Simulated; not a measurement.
# Cs4F8O2Te2, PBE: a self-consistent calculation at fixed positions

Program: an electronic-structure code (development build), plane waves with its own PAW datasets. The cell is strained, with displaced atoms. It was generated, and needn't be a real material.

## Input

Lengths are in Å, energies in eV and positions fractional. Keys for the starting density, mixing and convergence are left out.

```yaml
crystal:
  lattice:
    - [6.780498, 0.020474, 0.020496]
    - [3.367864, -7.432731, -0.054019]
    - [-0.021953, -0.062956, -7.33823]
  atoms:
    - { symbol: Cs, position: [0.579517, 0.848947, 0.724438] }
    - { symbol: Cs, position: [0.407473, 0.1273, 0.238113] }
    - { symbol: F, position: [0.093376, 0.250205, 0.949736] }
    - { symbol: F, position: [0.877678, 0.796338, 0.463492] }
    - { symbol: F, position: [0.329127, 0.800485, 0.047467] }
    - { symbol: F, position: [0.675, 0.199015, 0.571543] }
    - { symbol: F, position: [0.88847, 0.774769, 0.060033] }
    - { symbol: F, position: [0.102252, 0.221672, 0.529244] }
    - { symbol: F, position: [0.656578, 0.192771, 0.948703] }
    - { symbol: F, position: [0.331899, 0.794581, 0.455945] }
    - { symbol: Cs, position: [0.247467, 0.512645, 0.752167] }
    - { symbol: Cs, position: [0.75675, 0.51234, 0.248383] }
    - { symbol: O, position: [0.772192, 0.454281, 0.725902] }
    - { symbol: O, position: [0.22584, 0.549646, 0.232568] }
    - { symbol: Te, position: [0.881513, 0.225295, 0.75179] }
    - { symbol: Te, position: [0.114142, 0.780317, 0.251408] }
kpoints:
  mp_grid: { grid: [3, 3, 3], shift: [0.5, 0.5, 0.5] }
magnetization:
  spin_polarized: false
scf:
  occupations: { method: gaussian, width: 0.092 }
  lower_state_search: "off"
hamiltonian:
  pseudopotentials: { kind: paw }
  xc: pbe
basis:
  ecutwfc: 420
```

## Result

- Free energy: -44253.4712 eV per cell, -2765.8419 eV per atom (its zero depends on the PAW datasets)
- Energy extrapolated to zero smearing: -44253.4712 eV per cell
- Valence electrons: 136
- k-points at the start of the run: 14
- Spin: not polarised

Electrons near each atom are the smooth valence density's integral over a sphere (radii in Å: Cs 1.40, F 0.96, O 0.95, Te 1.40). The spheres may overlap, only waves up to 11 Å⁻¹ are summed, and the values aren't ionic charges.

| Atom | Electrons |
|---|---|
| Cs 1 | 6.71 |
| Cs 2 | 6.70 |
| F 3 | 6.70 |
| F 4 | 6.67 |
| F 5 | 6.68 |
| F 6 | 6.72 |
| F 7 | 6.70 |
| F 8 | 6.67 |
| F 9 | 6.66 |
| F 10 | 6.69 |
| Cs 11 | 6.69 |
| Cs 12 | 6.69 |
| O 13 | 5.82 |
| O 14 | 5.79 |
| Te 15 | 14.72 |
| Te 16 | 14.61 |

Long-wave Fourier components of the smooth valence density, as its integral over the cell times exp(-iG·r), in electrons:

| h k l | d, Å | Re | Im |
|---|---|---|---|
| 0 1 0 | 7.442 | 1.35 | 1.77 |
| 0 0 1 | 7.337 | -0.89 | 0.47 |
| 1 0 0 | 6.184 | 18.3 | 0.89 |
| 1 1 0 | 6.157 | 14.6 | -0.88 |
| 0 1 1 | 5.270 | 32.8 | -2.46 |
| 0 1 -1 | 5.181 | -36.0 | -0.01 |
| 1 0 -1 | 4.758 | 24.5 | -0.58 |
| 1 1 1 | 4.720 | 17.2 | 4.93 |
| 1 1 -1 | 4.712 | -19.1 | 0.45 |
| 1 0 1 | 4.700 | -24.7 | -3.59 |
| 1 -1 0 | 4.015 | -24.1 | 2.13 |
| 1 2 0 | 3.993 | -18.3 | 2.57 |
| 0 2 0 | 3.721 | -46.3 | 1.20 |
| 0 0 2 | 3.669 | -8.53 | -5.43 |

This state isn't known to be the ground state.
